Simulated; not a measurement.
# Bi2O6Al2, r2SCAN0: a self-consistent calculation at fixed positions

Program: an electronic-structure code (development build), plane waves with its own PAW datasets. The cell matches entry 4002369 of the Crystallography Open Database, at 1.006 times its volume per atom.

## Input

Lengths are in Å, energies in eV and positions fractional. Keys for the starting density, mixing and convergence are left out.

```yaml
crystal:
  lattice:
    - [2.693531, 4.665327, 0.0]
    - [-2.693531, 4.665327, 0.0]
    - [0.0, -3.110218, 4.474085]
  atoms:
    - { symbol: Bi, position: [0.0, 0.0, 0.0] }
    - { symbol: Bi, position: [0.5, 0.5, 0.5] }
    - { symbol: O, position: [0.4907, 0.4354, 0.8743] }
    - { symbol: O, position: [0.9482, 0.4907, 0.8743] }
    - { symbol: O, position: [0.4354, 0.9482, 0.8743] }
    - { symbol: O, position: [0.4482, 0.9354, 0.3743] }
    - { symbol: O, position: [0.9354, 0.9907, 0.3743] }
    - { symbol: O, position: [0.9907, 0.4482, 0.3743] }
    - { symbol: Al, position: [0.2222, 0.2222, 0.6666] }
    - { symbol: Al, position: [0.7222, 0.7222, 0.1666] }
kpoints:
  mp_grid: { grid: [2, 2, 2], shift: [0, 0, 0] }
magnetization:
  spin_polarized: false
scf:
  occupations: { method: fermi_dirac }
hamiltonian:
  pseudopotentials: { kind: paw }
  xc: r2scan0
basis:
  ecutwfc: 500
```

## Result

The hybrid ran on the mesh above. Its free energy and density were then corrected to a 4×4×4 mesh, by adding the change that an r2SCAN run showed between the two meshes.

- Free energy: -29313.3094 eV per cell, -2931.3309 eV per atom (its zero depends on the PAW datasets)
- Valence electrons: 72
- k-points at the start of the run: 4
- Spin: not polarised

Electrons near each atom are the smooth valence density's integral over a sphere (radii in Å: Bi 1.40, O 0.95, Al 1.40). The spheres may overlap, only waves up to 11 Å⁻¹ are summed, and the values aren't ionic charges.

| Atom | Electrons |
|---|---|
| Bi 1 | 12.61 |
| Bi 2 | 12.61 |
| O 3 | 5.83 |
| O 4 | 5.83 |
| O 5 | 5.83 |
| O 6 | 5.83 |
| O 7 | 5.83 |
| O 8 | 5.83 |
| Al 9 | 3.70 |
| Al 10 | 3.70 |

Long-wave Fourier components of the smooth valence density, as its integral over the cell times exp(-iG·r), in electrons:

| h k l | d, Å | Re | Im |
|---|---|---|---|
| 0 1 -1 | 3.831 | 9.51 | 6.68 |
| 1 0 -1 | 3.831 | 9.51 | 6.68 |
| 1 1 0 | 3.831 | 9.51 | -6.68 |
| 1 1 -2 | 2.724 | 9.47 | 6.21 |
| 0 1 1 | 2.724 | 9.47 | -6.21 |
| 1 0 1 | 2.724 | 9.47 | -6.21 |
| 1 2 -1 | 2.693 | 5.73 | 0.00 |
| 1 -1 0 | 2.693 | 5.73 | 0.00 |
| 2 1 -1 | 2.693 | 5.73 | 0.00 |
| 1 2 0 | 2.308 | 3.60 | -3.53 |
| 1 2 -2 | 2.308 | -3.60 | -3.53 |
| 1 -1 1 | 2.308 | 3.60 | -3.53 |
| 1 -1 -1 | 2.308 | -3.60 | -3.53 |
| 2 1 0 | 2.308 | -3.60 | 3.53 |

This state isn't known to be the ground state.
